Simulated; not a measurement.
# Ir2Sn2, revPBE: a self-consistent calculation at fixed positions

Program: an electronic-structure code (development build), plane waves with its own PAW datasets. The cell matches entry 1538816 of the Crystallography Open Database, at 0.989 times its volume per atom.

## Input

Lengths are in Å, energies in eV and positions fractional. Keys for the starting density, mixing and convergence are left out.

```yaml
crystal:
  lattice:
    - [3.96487518, 0.0, 0.0]
    - [-1.98243759, 3.43368152, 0.0]
    - [0.0, 0.0, 5.60860483]
  atoms:
    - { symbol: Ir, position: [0.0, 0.0, 0.0] }
    - { symbol: Ir, position: [0.0, 0.0, 0.5] }
    - { symbol: Sn, position: [0.3333, 0.6667, 0.25] }
    - { symbol: Sn, position: [0.6666, 0.3333, 0.75] }
kpoints:
  mp_grid: { grid: [5, 5, 3], shift: [0.0, 0.0, 0.0] }
magnetization:
  spin_polarized: false
scf:
  occupations: { method: cold, width: 0.1676 }
  lower_state_search: "off"
hamiltonian:
  pseudopotentials: { kind: paw }
  xc: revpbe
basis:
  ecutwfc: 420
```

## Result

- Free energy: -35950.9499 eV per cell, -8987.7375 eV per atom (its zero depends on the PAW datasets)
- Energy extrapolated to zero smearing: -35950.9456 eV per cell
- Valence electrons: 62
- k-points at the start of the run: 18
- Spin: not polarised

Electrons near each atom are the smooth valence density's integral over a sphere (radii in Å: Ir 1.40, Sn 1.40). The spheres may overlap, only waves up to 11 Å⁻¹ are summed, and the values aren't ionic charges.

| Atom | Electrons |
|---|---|
| Ir 1 | 16.17 |
| Ir 2 | 16.17 |
| Sn 3 | 12.46 |
| Sn 4 | 12.46 |

Long-wave Fourier components of the smooth valence density, as its integral over the cell times exp(-iG·r), in electrons:

| h k l | d, Å | Re | Im |
|---|---|---|---|
| 1 0 0 | 3.434 | 13.4 | 0.00 |
| 1 -1 0 | 3.434 | 13.4 | 0.00 |
| 0 1 0 | 3.434 | 13.4 | 0.00 |
| 1 0 1 | 2.929 | -13.7 | 0.00 |
| 1 0 -1 | 2.929 | 13.7 | 0.00 |
| 1 -1 1 | 2.929 | 13.7 | 0.00 |
| 1 -1 -1 | 2.929 | -13.7 | 0.00 |
| 0 1 1 | 2.929 | 13.7 | 0.00 |
| 0 1 -1 | 2.929 | -13.7 | 0.00 |
| 0 0 2 | 2.804 | 3.31 | 0.00 |
| 1 0 2 | 2.172 | 18.9 | 0.00 |
| 1 0 -2 | 2.172 | 18.9 | 0.00 |
| 1 -1 2 | 2.172 | 18.9 | 0.00 |
| 1 -1 -2 | 2.172 | 18.9 | 0.00 |

This state isn't known to be the ground state.
